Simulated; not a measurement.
# Cs2S4Ti2, PBEsol +U: a self-consistent calculation at fixed positions

Program: an electronic-structure code (development build), plane waves with its own PAW datasets. The cell is a known structure type with other elements put in, at an estimated volume. It was generated, and needn't be a real material.

## Input

Lengths are in Å, energies in eV and positions fractional. Keys for the starting density, mixing and convergence are left out.

```yaml
crystal:
  lattice:
    - [0.0, 6.69085914, 0.0]
    - [-1.93148573, 1.11514286, 7.57749329]
    - [1.93148573, 1.11514286, 7.57749329]
  symmetry: { detect: false, time_reversal: true }
  atoms:
    - { symbol: Cs, position: [0.0, 0.0, 0.0] }
    - { symbol: Cs, position: [0.5, 0.5, 0.5] }
    - { symbol: S, position: [0.429, 0.713, 0.713] }
    - { symbol: S, position: [0.929, 0.213, 0.213] }
    - { symbol: S, position: [0.37, 0.89, 0.89] }
    - { symbol: S, position: [0.87, 0.39, 0.39] }
    - { symbol: Ti, position: [0.071, 0.787, 0.787], spin: 1.0 }
    - { symbol: Ti, position: [0.571, 0.287, 0.287], spin: -1.0 }
kpoints:
  mp_grid: { grid: [3, 5, 5], shift: [0.5, 0.5, 0.5] }
magnetization:
  spin_polarized: true
scf:
  occupations: { method: gaussian, width: 0.1548 }
  lower_state_search: "off"
hamiltonian:
  pseudopotentials: { kind: paw }
  xc: pbesol
  hubbard:
    projectors: all-electron-ortho-atomic
    sites: [{ l: d, u_eff: 2.37, site: 6 }, { l: d, u_eff: 2.37, site: 7 }]
    double_counting: amf
basis:
  ecutwfc: 420
```

## Result

- Free energy: -19664.8565 eV per cell, -2458.1071 eV per atom (its zero depends on the PAW datasets)
- Energy extrapolated to zero smearing: -19664.8491 eV per cell
- Valence electrons: 66
- k-points at the start of the run: 38
- Spin: collinear
- Total spin moment of the cell: about 0.0 μB

Electrons near each atom are the smooth valence density's integral over a sphere (radii in Å: Cs 1.40, S 1.32, Ti 1.40). The spheres may overlap, only waves up to 11 Å⁻¹ are summed, and the values aren't ionic charges. The spin moments are the program's own, from other spheres that don't overlap.

| Atom | Electrons | Spin moment, μB |
|---|---|---|
| Cs 1 | 6.85 | 0.01 |
| Cs 2 | 6.85 | -0.01 |
| S 3 | 5.39 | 0.00 |
| S 4 | 5.39 | 0.00 |
| S 5 | 5.47 | 0.00 |
| S 6 | 5.47 | 0.00 |
| Ti 7 | 10.75 | 0.61 |
| Ti 8 | 10.75 | -0.61 |

Long-wave Fourier components of the smooth valence density, as its integral over the cell times exp(-iG·r), in electrons:

| h k l | d, Å | Re | Im |
|---|---|---|---|
| 0 1 1 | 7.577 | -12.1 | 15.4 |
| 0 2 2 | 3.789 | 16.2 | -4.77 |
| 1 0 1 | 3.310 | 20.6 | 1.08 |
| 1 1 0 | 3.310 | 20.6 | 1.08 |
| 2 0 0 | 3.310 | 20.6 | -1.10 |
| 1 0 -1 | 3.209 | -3.61 | -9.93 |
| 1 -1 0 | 3.209 | -3.61 | -9.93 |
| 2 1 1 | 3.209 | -3.61 | 9.97 |
| 1 1 2 | 2.883 | -7.01 | -5.17 |
| 1 2 1 | 2.883 | -7.01 | -5.17 |
| 2 -1 -1 | 2.883 | -7.07 | 5.18 |
| 1 -2 -1 | 2.695 | -1.11 | 12.8 |
| 1 -1 -2 | 2.695 | -1.11 | 12.8 |
| 2 2 2 | 2.695 | -1.13 | -12.9 |

This state isn't known to be the ground state.
